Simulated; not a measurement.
# BiN2Th2, a composed functional: a self-consistent calculation at fixed positions

Program: an electronic-structure code (development build), plane waves with its own PAW datasets. The cell matches entry 2106253 of the Crystallography Open Database, at 1.045 times its volume per atom.

## Input

Lengths are in Å, energies in eV and positions fractional. Keys for the starting density, mixing and convergence are left out.

```yaml
crystal:
  lattice:
    - [0.0, 4.135398, 0.0]
    - [4.135398, 0.0, 0.0]
    - [2.067699, 2.067699, -6.910935]
  atoms:
    - { symbol: Bi, position: [0.0, 0.0, 0.0] }
    - { symbol: "N", position: [0.25, 0.75, 0.5] }
    - { symbol: "N", position: [0.75, 0.25, 0.5] }
    - { symbol: Th, position: [0.344, 0.344, 0.312] }
    - { symbol: Th, position: [0.656, 0.656, 0.688] }
kpoints:
  mp_grid: { grid: [5, 5, 3], shift: [0.5, 0.5, 0.5] }
magnetization:
  spin_polarized: false
scf:
  occupations: { method: fermi_dirac }
  lower_state_search: "off"
hamiltonian:
  pseudopotentials: { kind: paw }
  xc: { exchange: r2scan, correlation: pbesol }
basis:
  ecutwfc: 500
```

## Result

- Free energy: -39726.3717 eV per cell, -7945.2743 eV per atom (its zero depends on the PAW datasets)
- Energy extrapolated to zero smearing: -39726.3163 eV per cell
- Valence electrons: 49
- k-points at the start of the run: 24
- Spin: not polarised

Electrons near each atom are the smooth valence density's integral over a sphere (radii in Å: Bi 1.40, N 1.02, Th 1.40). The spheres may overlap, only waves up to 11 Å⁻¹ are summed, and the values aren't ionic charges.

| Atom | Electrons |
|---|---|
| Bi 1 | 12.95 |
| N 2 | 4.91 |
| N 3 | 4.91 |
| Th 4 | 8.52 |
| Th 5 | 8.52 |

Long-wave Fourier components of the smooth valence density, as its integral over the cell times exp(-iG·r), in electrons:

| h k l | d, Å | Re | Im |
|---|---|---|---|
| 0 0 1 | 6.911 | -3.69 | 0.00 |
| 0 1 0 | 3.962 | 3.67 | 0.00 |
| 0 1 1 | 3.962 | 3.66 | 0.00 |
| 1 0 0 | 3.962 | 3.67 | 0.00 |
| 1 0 1 | 3.962 | 3.66 | 0.00 |
| 0 0 2 | 3.455 | 10.0 | 0.00 |
| 0 1 2 | 3.078 | 16.0 | 0.00 |
| 0 1 -1 | 3.078 | 16.0 | 0.00 |
| 1 0 2 | 3.078 | 16.0 | 0.00 |
| 1 0 -1 | 3.078 | 16.0 | 0.00 |
| 1 1 1 | 2.924 | 7.98 | 0.00 |
| 1 -1 0 | 2.924 | 7.98 | 0.00 |
| 1 1 0 | 2.693 | 11.1 | 0.00 |
| 1 1 2 | 2.693 | 11.1 | 0.00 |

This state isn't known to be the ground state.
